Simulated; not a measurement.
# F4S8, a composed functional: a self-consistent calculation at fixed positions

Program: an electronic-structure code (development build), plane waves with its own PAW datasets. The cell is a known structure type with other elements put in, then strained and with its atoms displaced. It was generated, and needn't be a real material.

## Input

Lengths are in Å, energies in eV and positions fractional. Keys for the starting density, mixing and convergence are left out.

```yaml
crystal:
  lattice:
    - [5.349839, 0.003311, 0.01924]
    - [0.001842, 2.997731, -0.005834]
    - [0.043092, -0.023481, 12.158251]
  atoms:
    - { symbol: F, position: [0.539919, 0.937763, 0.99435] }
    - { symbol: F, position: [0.426232, 0.469681, 0.488654] }
    - { symbol: F, position: [0.887061, 0.437864, 0.009225] }
    - { symbol: F, position: [0.092824, 0.981613, 0.518222] }
    - { symbol: S, position: [0.28174, 0.464651, 0.12012] }
    - { symbol: S, position: [0.701803, 0.96135, 0.580194] }
    - { symbol: S, position: [0.375511, 0.05392, 0.33214] }
    - { symbol: S, position: [0.619751, 0.478276, 0.847825] }
    - { symbol: S, position: [0.827889, 0.450126, 0.412155] }
    - { symbol: S, position: [0.157285, 0.973861, 0.885489] }
    - { symbol: S, position: [0.832273, 0.998053, 0.144555] }
    - { symbol: S, position: [0.222114, 0.62781, 0.64109] }
kpoints:
  mp_grid: { grid: [4, 6, 2], shift: [0.0, 0.0, 0.0] }
magnetization:
  spin_polarized: false
scf:
  occupations: { method: fermi_dirac }
  lower_state_search: "off"
hamiltonian:
  pseudopotentials: { kind: paw }
  xc: { exchange: { slater: 0.58, pbe: 0.42 }, correlation: vwn5 }
basis:
  ecutwfc: 420
```

## Result

- Free energy: -10316.9169 eV per cell, -859.7431 eV per atom (its zero depends on the PAW datasets)
- Energy extrapolated to zero smearing: -10316.7160 eV per cell
- Valence electrons: 76
- k-points at the start of the run: 28
- Spin: not polarised

Electrons near each atom are the smooth valence density's integral over a sphere (radii in Å: F 0.96, S 1.32). The spheres may overlap, only waves up to 11 Å⁻¹ are summed, and the values aren't ionic charges.

| Atom | Electrons |
|---|---|
| F 1 | 6.56 |
| F 2 | 6.61 |
| F 3 | 6.58 |
| F 4 | 6.63 |
| S 5 | 4.75 |
| S 6 | 4.86 |
| S 7 | 4.77 |
| S 8 | 4.73 |
| S 9 | 4.86 |
| S 10 | 4.75 |
| S 11 | 4.77 |
| S 12 | 4.88 |

Long-wave Fourier components of the smooth valence density, as its integral over the cell times exp(-iG·r), in electrons:

| h k l | d, Å | Re | Im |
|---|---|---|---|
| 0 0 1 | 12.158 | -0.94 | -0.62 |
| 0 0 2 | 6.079 | 25.3 | -1.28 |
| 1 0 0 | 5.350 | -2.89 | -1.16 |
| 1 0 1 | 4.910 | 1.16 | 7.57 |
| 1 0 -1 | 4.884 | -0.87 | 7.57 |
| 0 0 3 | 4.053 | -3.78 | 1.81 |
| 1 0 2 | 4.030 | -0.76 | -2.12 |
| 1 0 -2 | 4.002 | 1.32 | 7.36 |
| 1 0 3 | 3.242 | 0.45 | 4.91 |
| 1 0 -3 | 3.219 | -4.25 | 5.11 |
| 0 0 4 | 3.039 | 5.69 | -2.78 |
| 0 1 0 | 2.998 | 0.77 | -0.11 |
| 0 1 -1 | 2.913 | 3.32 | -0.29 |
| 0 1 1 | 2.908 | -3.29 | -0.42 |

This state isn't known to be the ground state.
